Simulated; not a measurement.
# BeN2, HSE06: a self-consistent calculation at fixed positions

Program: an electronic-structure code (development build), plane waves with its own PAW datasets. The cell is a known structure type with other elements put in, at an estimated volume. It was generated, and needn't be a real material.

## Input

Lengths are in Å, energies in eV and positions fractional. Keys for the starting density, mixing and convergence are left out.

```yaml
crystal:
  lattice:
    - [0.0, 2.295099, 2.295099]
    - [2.295099, 0.0, 2.295099]
    - [2.295099, 2.295099, 0.0]
  atoms:
    - { symbol: Be, position: [0.0, 0.0, 0.0] }
    - { symbol: "N", position: [0.25, 0.25, 0.25] }
    - { symbol: "N", position: [0.75, 0.75, 0.75] }
kpoints:
  mp_grid: { grid: [4, 4, 4], shift: [0, 0, 0] }
magnetization:
  spin_polarized: false
scf:
  occupations: { method: fermi_dirac }
hamiltonian:
  pseudopotentials: { kind: paw }
  xc: hse06
basis:
  ecutwfc: 420
```

## Result

The hybrid ran on the mesh above. Its free energy and density were then corrected to a 7×7×7 mesh, by adding the change that a PBE run showed between the two meshes.

- Free energy: -854.7545 eV per cell, -284.9182 eV per atom (its zero depends on the PAW datasets)
- Valence electrons: 12
- k-points at the start of the run: 8
- Spin: not polarised

Electrons near each atom are the smooth valence density's integral over a sphere (radii in Å: Be 1.31, N 1.02). The spheres may overlap, only waves up to 11 Å⁻¹ are summed, and the values aren't ionic charges.

| Atom | Electrons |
|---|---|
| Be 1 | 2.64 |
| N 2 | 4.48 |
| N 3 | 4.48 |

Long-wave Fourier components of the smooth valence density, as its integral over the cell times exp(-iG·r), in electrons:

| h k l | d, Å | Re | Im |
|---|---|---|---|
| 0 0 1 | 2.650 | 0.33 | 0.00 |
| 0 1 0 | 2.650 | 0.33 | 0.00 |
| 1 0 0 | 2.650 | 0.33 | 0.00 |
| 1 1 1 | 2.650 | 0.33 | 0.00 |
| 0 1 1 | 2.295 | -4.68 | 0.00 |
| 1 0 1 | 2.295 | -4.68 | 0.00 |
| 1 1 0 | 2.295 | -4.68 | 0.00 |
| 0 1 -1 | 1.623 | 2.40 | 0.00 |
| 1 0 -1 | 1.623 | 2.40 | 0.00 |
| 1 1 2 | 1.623 | 2.40 | 0.00 |
| 1 -1 0 | 1.623 | 2.40 | 0.00 |
| 1 2 1 | 1.623 | 2.40 | 0.00 |
| 2 1 1 | 1.623 | 2.40 | 0.00 |
| 0 1 2 | 1.384 | -0.10 | 0.00 |

This state isn't known to be the ground state.
